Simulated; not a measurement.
# CTl, PBE: a self-consistent calculation at fixed positions

Program: an electronic-structure code (development build), plane waves with its own PAW datasets. The cell is a known structure type with other elements put in, then strained and with its atoms displaced. It was generated, and needn't be a real material.

## Input

Lengths are in Å, energies in eV and positions fractional. Keys for the starting density, mixing and convergence are left out.

```yaml
crystal:
  lattice:
    - [3.437812, 0.001909, 0.007988]
    - [0.001909, 3.405671, -0.009737]
    - [0.007988, -0.009737, 3.448265]
  atoms:
    - { symbol: C, position: [0.524876, 0.500438, 0.531964] }
    - { symbol: Tl, position: [0.90769, 0.024931, 0.950312] }
kpoints:
  mp_grid: { grid: [5, 5, 5], shift: [0.0, 0.5, 0.5] }
magnetization:
  spin_polarized: false
scf:
  occupations: { method: fermi_dirac, width: 0.0341 }
  lower_state_search: "off"
hamiltonian:
  pseudopotentials: { kind: paw }
  xc: pbe
basis:
  ecutwfc: 420
```

## Result

- Free energy: -11689.8436 eV per cell, -5844.9218 eV per atom (its zero depends on the PAW datasets)
- Energy extrapolated to zero smearing: -11689.8417 eV per cell
- Valence electrons: 17
- k-points at the start of the run: 63
- Spin: not polarised

Electrons near each atom are the smooth valence density's integral over a sphere (radii in Å: C 1.06, Tl 1.40). The spheres may overlap, only waves up to 11 Å⁻¹ are summed, and the values aren't ionic charges.

| Atom | Electrons |
|---|---|
| C 1 | 3.10 |
| Tl 2 | 11.18 |

Long-wave Fourier components of the smooth valence density, as its integral over the cell times exp(-iG·r), in electrons:

| h k l | d, Å | Re | Im |
|---|---|---|---|
| 0 0 1 | 3.448 | 4.98 | 2.91 |
| 1 0 0 | 3.438 | 4.03 | 4.69 |
| 0 1 0 | 3.406 | 5.15 | -1.20 |
| 1 0 1 | 2.440 | 4.85 | 3.59 |
| 0 1 -1 | 2.430 | 6.28 | -2.08 |
| 1 0 -1 | 2.429 | 6.72 | 1.47 |
| 1 1 0 | 2.421 | 6.37 | 1.91 |
| 1 -1 0 | 2.418 | 5.46 | 3.29 |
| 0 1 1 | 2.416 | 6.72 | 0.50 |
| 1 -1 1 | 1.987 | 0.97 | 3.63 |
| 1 1 -1 | 1.982 | 2.75 | 0.38 |
| 1 1 1 | 1.981 | 1.88 | 2.87 |
| 1 -1 -1 | 1.973 | 2.43 | 1.49 |
| 0 0 2 | 1.724 | 2.87 | 1.37 |

This state isn't known to be the ground state.
